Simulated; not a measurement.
# Ba3Bi3Na3, r2SCAN: a self-consistent calculation at fixed positions

Program: an electronic-structure code (development build), plane waves with its own PAW datasets. The cell is strained, with displaced atoms. It was generated, and needn't be a real material.

## Input

Lengths are in Å, energies in eV and positions fractional. Keys for the starting density, mixing and convergence are left out.

```yaml
crystal:
  lattice:
    - [4.10608, 7.725733, -0.119558]
    - [-4.332234, 7.856303, 0.106436]
    - [-0.133924, -0.00449, 5.096442]
  atoms:
    - { symbol: Ba, position: [0.423435, 0.588278, 0.040792] }
    - { symbol: Ba, position: [0.575059, 0.999585, 0.021576] }
    - { symbol: Ba, position: [0.016016, 0.421478, 0.990003] }
    - { symbol: Bi, position: [0.029358, 0.013419, 0.975279] }
    - { symbol: Na, position: [0.23575, 3.0e-05, 0.500098] }
    - { symbol: Na, position: [0.003921, 0.765047, 0.511581] }
    - { symbol: Na, position: [0.790697, 0.210698, 0.490407] }
    - { symbol: Bi, position: [0.676018, 0.650411, 0.494396] }
    - { symbol: Bi, position: [0.316768, 0.351063, 0.489252] }
kpoints:
  mp_grid: { grid: [3, 3, 4], shift: [0.5, 0.5, 0.0] }
magnetization:
  spin_polarized: false
scf:
  occupations: { method: cold, width: 0.1114 }
  lower_state_search: "off"
hamiltonian:
  pseudopotentials: { kind: paw }
  xc: r2scan
basis:
  ecutwfc: 500
```

## Result

- Free energy: -59600.5292 eV per cell, -6622.2810 eV per atom (its zero depends on the PAW datasets)
- Energy extrapolated to zero smearing: -59600.5292 eV per cell
- Valence electrons: 102
- k-points at the start of the run: 19
- Spin: not polarised

Electrons near each atom are the smooth valence density's integral over a sphere (radii in Å: Ba 1.40, Bi 1.40, Na 1.40). The spheres may overlap, only waves up to 11 Å⁻¹ are summed, and the values aren't ionic charges.

| Atom | Electrons |
|---|---|
| Ba 1 | 7.35 |
| Ba 2 | 7.32 |
| Ba 3 | 7.37 |
| Bi 4 | 12.99 |
| Na 5 | 8.29 |
| Na 6 | 8.24 |
| Na 7 | 8.27 |
| Bi 8 | 12.99 |
| Bi 9 | 12.99 |

Long-wave Fourier components of the smooth valence density, as the integral over the cell of the density times exp(-iG·r), in electrons:

| h k l | d, Å | Re | Im |
|---|---|---|---|
| 1 1 0 | 7.788 | 3.56 | -4.05 |
| 0 1 0 | 7.507 | 2.75 | -0.42 |
| 1 0 0 | 7.320 | 6.63 | -4.07 |
| 0 0 1 | 5.091 | -16.5 | -1.37 |
| 1 2 0 | 4.481 | 21.7 | -6.39 |
| 2 1 0 | 4.362 | 20.3 | 0.98 |
| 0 1 1 | 4.306 | 9.36 | 1.48 |
| 1 0 -1 | 4.276 | 5.59 | -6.72 |
| 1 1 -1 | 4.267 | 6.51 | -3.30 |
| 1 1 1 | 4.256 | 7.60 | -1.83 |
| 1 -1 0 | 4.213 | 19.9 | -1.52 |
| 0 1 -1 | 4.126 | 9.34 | -3.28 |
| 1 0 1 | 4.090 | 5.53 | 2.80 |
| 2 2 0 | 3.894 | 2.20 | -6.48 |

This state isn't known to be the ground state.
